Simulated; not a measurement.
# NiCoMn, PBE: a self-consistent calculation at fixed positions

Program: an electronic-structure code (development build), plane waves with its own PAW datasets. The cell is a known structure type with other elements put in, at an estimated volume. It was generated, and needn't be a real material.

## Input

Lengths are in Å, energies in eV and positions fractional. Keys for the starting density, mixing and convergence are left out.

```yaml
crystal:
  lattice:
    - [2.55234189, 0.0, 0.0]
    - [-1.27617095, 2.21039292, 0.0]
    - [0.0, 0.0, 6.25180832]
  atoms:
    - { symbol: Ni, position: [0.0, 0.0, 0.0], spin: 1.98, spin_axis: [0.0, 0.0, 1.0] }
    - { symbol: Co, position: [0.333333333, 0.666666667, 0.333333333], spin: 2.98, spin_axis: [0.86603, 0.0, 0.5] }
    - { symbol: Mn, position: [0.666666667, 0.333333333, 0.666666667], spin: 4.47, spin_axis: [0.86603, 0.0, -0.5] }
kpoints:
  mp_grid: { grid: [8, 8, 3], shift: [0.0, 0.0, 0.0] }
magnetization:
  noncollinear: true
  spin_orbit: false
scf:
  occupations: { method: gaussian, width: 0.0259 }
hamiltonian:
  pseudopotentials: { kind: paw }
  xc: pbe
basis:
  ecutwfc: 420
```

## Result

The moments were held by a constraint that the input above leaves out: spin_locking {"lock_directions": true}.

- Free energy: -14864.2574 eV per cell, -4954.7525 eV per atom (its zero depends on the PAW datasets)
- Energy extrapolated to zero smearing: -14864.2559 eV per cell
- Valence electrons: 50
- k-points at the start of the run: 25
- Spin: spinor wavefunctions
- Total spin moment of the cell: about (1.9, 0.0, 0.5) μB

Electrons near each atom are the smooth valence density's integral over a sphere (radii in Å: Ni 1.38, Co 1.39, Mn 1.40). The spheres may overlap, only waves up to 11 Å⁻¹ are summed, and the values aren't ionic charges. The spin moments are the program's own, under a smooth weight round each atom that overlaps its neighbours', so an atom can show some of a neighbour's spin and they needn't add up to the total.

| Atom | Electrons | Spin moment (x, y, z), μB |
|---|---|---|
| Ni 1 | 17.78 | 0.01, 0.00, 0.19 |
| Co 2 | 16.77 | 1.19, 0.00, 0.68 |
| Mn 3 | 14.82 | 0.69, 0.00, -0.40 |

Long-wave Fourier components of the smooth valence density, as its integral over the cell times exp(-iG·r), in electrons:

| h k l | d, Å | Re | Im |
|---|---|---|---|
| 0 0 1 | 6.252 | 2.06 | -1.80 |
| 0 0 2 | 3.126 | 2.14 | 1.89 |
| 0 1 0 | 2.210 | 2.03 | 1.86 |
| 1 0 0 | 2.210 | 2.03 | -1.86 |
| 1 -1 0 | 2.210 | 2.03 | 1.86 |
| 0 1 1 | 2.084 | 28.3 | 0.00 |
| 0 1 -1 | 2.084 | 2.02 | -1.85 |
| 1 0 1 | 2.084 | 2.02 | 1.85 |
| 1 0 -1 | 2.084 | 28.3 | 0.00 |
| 1 -1 1 | 2.084 | 28.3 | 0.00 |
| 1 -1 -1 | 2.084 | 2.02 | -1.85 |
| 0 0 3 | 2.084 | 28.4 | 0.00 |
| 0 1 2 | 1.805 | 1.86 | -1.75 |
| 0 1 -2 | 1.805 | 24.8 | 0.00 |
